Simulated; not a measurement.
# Rb3Na4S4, PBE: a self-consistent calculation at fixed positions

Program: an electronic-structure code (development build), plane waves with its own PAW datasets. The cell is a crystal's, with a point defect. It was generated, and needn't be a real material.

## Input

Lengths are in Å, energies in eV and positions fractional. Keys for the starting density, mixing and convergence are left out.

```yaml
crystal:
  lattice:
    - [4.858176, 0.004059, -8.104633]
    - [0.032205, 4.944587, 0.017486]
    - [4.497741, 0.060351, 7.880714]
  atoms:
    - { symbol: Rb, position: [0.17619, 0.50434, 0.826075] }
    - { symbol: Rb, position: [0.700709, 0.513214, 0.33282] }
    - { symbol: Rb, position: [0.094103, 0.919143, 0.457851] }
    - { symbol: Na, position: [0.963911, 0.985149, 0.960331] }
    - { symbol: Na, position: [0.516021, 0.984055, 0.504253] }
    - { symbol: Na, position: [0.245539, 0.475056, 0.257841] }
    - { symbol: Na, position: [0.78213, 0.514705, 0.762649] }
    - { symbol: S, position: [0.40712, 0.475551, 0.60184] }
    - { symbol: S, position: [0.887138, 0.505253, 0.098236] }
    - { symbol: S, position: [0.37075, 0.029132, 0.12344] }
    - { symbol: S, position: [0.84836, 0.052988, 0.630392] }
kpoints:
  mp_grid: { grid: [3, 4, 3], shift: [0.0, 0.5, 0.5] }
magnetization:
  spin_polarized: false
scf:
  occupations: { method: fermi_dirac }
  lower_state_search: "off"
hamiltonian:
  pseudopotentials: { kind: paw }
  xc: pbe
basis:
  ecutwfc: 420
```

## Result

- Free energy: -19365.1890 eV per cell, -1760.4717 eV per atom (its zero depends on the PAW datasets)
- Energy extrapolated to zero smearing: -19365.0395 eV per cell
- Valence electrons: 87
- k-points at the start of the run: 18
- Spin: not polarised

Electrons near each atom are the smooth valence density's integral over a sphere (radii in Å: Rb 1.40, Na 1.40, S 1.32). The spheres may overlap, only waves up to 11 Å⁻¹ are summed, and the values aren't ionic charges.

| Atom | Electrons |
|---|---|
| Rb 1 | 7.45 |
| Rb 2 | 7.45 |
| Rb 3 | 7.45 |
| Na 4 | 8.28 |
| Na 5 | 8.25 |
| Na 6 | 8.26 |
| Na 7 | 8.29 |
| S 8 | 5.15 |
| S 9 | 5.16 |
| S 10 | 5.11 |
| S 11 | 5.27 |

Long-wave Fourier components of the smooth valence density, as its integral over the cell times exp(-iG·r), in electrons:

| h k l | d, Å | Re | Im |
|---|---|---|---|
| 1 0 0 | 8.236 | 8.25 | -0.22 |
| 1 0 -1 | 7.986 | 23.1 | -7.69 |
| 0 0 1 | 7.909 | -7.46 | 0.69 |
| 0 1 0 | 4.944 | -7.37 | 1.82 |
| 2 0 -1 | 4.722 | 1.89 | 7.90 |
| 1 0 1 | 4.674 | 5.77 | 4.82 |
| 1 0 -2 | 4.536 | -0.04 | -8.44 |
| 1 1 0 | 4.254 | 0.63 | 1.90 |
| 1 -1 0 | 4.224 | 1.96 | -3.45 |
| 0 1 1 | 4.221 | -5.06 | -1.23 |
| 1 -1 -1 | 4.218 | 5.58 | -1.78 |
| 1 1 -1 | 4.190 | -0.55 | -5.34 |
| 0 1 -1 | 4.164 | -4.86 | -2.40 |
| 2 0 0 | 4.118 | -5.49 | 6.90 |

This state isn't known to be the ground state.
